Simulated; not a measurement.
# In3Dy3OPt2, r2SCAN: a self-consistent calculation at fixed positions

Program: an electronic-structure code (development build), plane waves with its own PAW datasets. The cell is a crystal's, with a point defect. It was generated, and needn't be a real material.

## Input

Lengths are in Å, energies in eV and positions fractional. Keys for the starting density, mixing and convergence are left out.

```yaml
crystal:
  lattice:
    - [3.801804, 6.536054, 0.012378]
    - [-3.845474, 6.561267, 0.034877]
    - [-0.011428, 0.013857, 3.86835]
  atoms:
    - { symbol: In, position: [0.227892, 0.7767, 0.069023] }
    - { symbol: In, position: [0.764012, 0.016239, 0.016901] }
    - { symbol: In, position: [0.005917, 0.219341, 0.016576] }
    - { symbol: Dy, position: [0.597666, 0.43964, 0.472982] }
    - { symbol: Dy, position: [0.433723, 0.999437, 0.448564] }
    - { symbol: Dy, position: [0.972486, 0.596862, 0.508513] }
    - { symbol: O, position: [0.339209, 0.292359, 0.949877] }
    - { symbol: Pt, position: [0.695768, 0.70698, 0.015175] }
    - { symbol: Pt, position: [0.962574, 0.021922, 0.486793] }
kpoints:
  mp_grid: { grid: [3, 3, 5], shift: [0.5, 0.5, 0.0] }
magnetization:
  spin_polarized: false
scf:
  occupations: { method: fermi_dirac }
  lower_state_search: standard
hamiltonian:
  pseudopotentials: { kind: paw }
  xc: r2scan
total_charge: 2
basis:
  ecutwfc: 500
```

## Result

- Free energy: -74350.8283 eV per cell, -8261.2031 eV per atom (its zero depends on the PAW datasets)
- Energy extrapolated to zero smearing: -74350.3607 eV per cell
- Valence electrons: 139
- k-points at the start of the run: 23
- Spin: not polarised

Electrons near each atom are the smooth valence density's integral over a sphere (radii in Å: In 1.40, Dy 1.40, O 0.95, Pt 1.40). The spheres may overlap, only waves up to 11 Å⁻¹ are summed, and the values aren't ionic charges.

| Atom | Electrons |
|---|---|
| In 1 | 11.51 |
| In 2 | 11.81 |
| In 3 | 11.59 |
| Dy 4 | 17.65 |
| Dy 5 | 17.69 |
| Dy 6 | 17.79 |
| O 7 | 5.39 |
| Pt 8 | 17.14 |
| Pt 9 | 17.37 |

Long-wave Fourier components of the smooth valence density, as its integral over the cell times exp(-iG·r), in electrons:

| h k l | d, Å | Re | Im |
|---|---|---|---|
| 0 1 0 | 6.623 | 12.3 | 10.4 |
| 1 0 0 | 6.585 | 7.98 | 19.9 |
| 1 1 0 | 6.548 | -0.81 | -7.72 |
| 0 0 1 | 3.868 | -11.6 | -12.9 |
| 1 -1 0 | 3.824 | 7.76 | -8.88 |
| 1 2 0 | 3.802 | 3.23 | -12.7 |
| 2 1 0 | 3.781 | 7.54 | 7.52 |
| 0 1 1 | 3.353 | 9.04 | -1.08 |
| 1 1 1 | 3.341 | -7.92 | -6.07 |
| 1 0 -1 | 3.337 | 1.70 | -3.53 |
| 1 0 1 | 3.333 | 0.65 | 3.86 |
| 0 1 -1 | 3.328 | 1.62 | 9.82 |
| 1 1 -1 | 3.320 | 0.81 | 1.54 |
| 0 2 0 | 3.311 | 17.6 | -12.2 |

This state isn't known to be the ground state.
